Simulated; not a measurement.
# Sr2NBr, PBE: a self-consistent calculation at fixed positions

Program: an electronic-structure code (development build), plane waves with its own PAW datasets. The cell is strained, with displaced atoms. It was generated, and needn't be a real material.

## Input

Lengths are in Å, energies in eV and positions fractional. Keys for the starting density, mixing and convergence are left out.

```yaml
crystal:
  lattice:
    - [4.005793, -0.007444, -0.001901]
    - [-2.009343, 3.4875, 0.001229]
    - [0.00078, -2.321919, 7.451681]
  atoms:
    - { symbol: Sr, position: [0.200778, 0.437115, 0.690272] }
    - { symbol: Sr, position: [0.767035, 0.532669, 0.32526] }
    - { symbol: "N", position: [0.525361, 0.001526, 0.516593] }
    - { symbol: Br, position: [0.994291, 0.995931, 0.995926] }
kpoints:
  mp_grid: { grid: [5, 5, 3], shift: [0.5, 0.5, 0.5] }
magnetization:
  spin_polarized: false
scf:
  occupations: { method: fermi_dirac }
  lower_state_search: "off"
hamiltonian:
  pseudopotentials: { kind: paw }
  xc: pbe
basis:
  ecutwfc: 420
```

## Result

- Free energy: -10260.6959 eV per cell, -2565.1740 eV per atom (its zero depends on the PAW datasets)
- Energy extrapolated to zero smearing: -10260.6959 eV per cell
- Valence electrons: 32
- k-points at the start of the run: 38
- Spin: not polarised

Electrons near each atom are the smooth valence density's integral over a sphere (radii in Å: Sr 1.40, N 1.02, Br 1.40). The spheres may overlap, only waves up to 11 Å⁻¹ are summed, and the values aren't ionic charges.

| Atom | Electrons |
|---|---|
| Sr 1 | 8.11 |
| Sr 2 | 8.06 |
| N 3 | 4.63 |
| Br 4 | 6.12 |

Long-wave Fourier components of the smooth valence density, as the integral over the cell of the density times exp(-iG·r), in electrons:

| h k l | d, Å | Re | Im |
|---|---|---|---|
| 0 0 1 | 7.452 | -5.85 | 1.04 |
| 0 0 2 | 3.726 | 0.53 | 0.09 |
| 0 1 -1 | 3.442 | 0.93 | -0.17 |
| 1 -1 0 | 3.437 | 0.63 | 0.67 |
| 1 0 0 | 3.426 | 1.83 | 0.98 |
| 0 1 0 | 3.326 | -2.61 | -0.90 |
| 1 -1 1 | 3.320 | -2.67 | -0.43 |
| 1 0 -1 | 3.312 | -2.77 | -1.69 |
| 0 1 -2 | 2.956 | 14.0 | 2.11 |
| 1 -1 -1 | 2.954 | 14.3 | 0.21 |
| 1 0 1 | 2.945 | 13.5 | -0.38 |
| 0 1 1 | 2.748 | 4.73 | 0.72 |
| 1 -1 2 | 2.744 | 5.07 | 0.72 |
| 1 0 -2 | 2.741 | 4.05 | 0.79 |

This state isn't known to be the ground state.
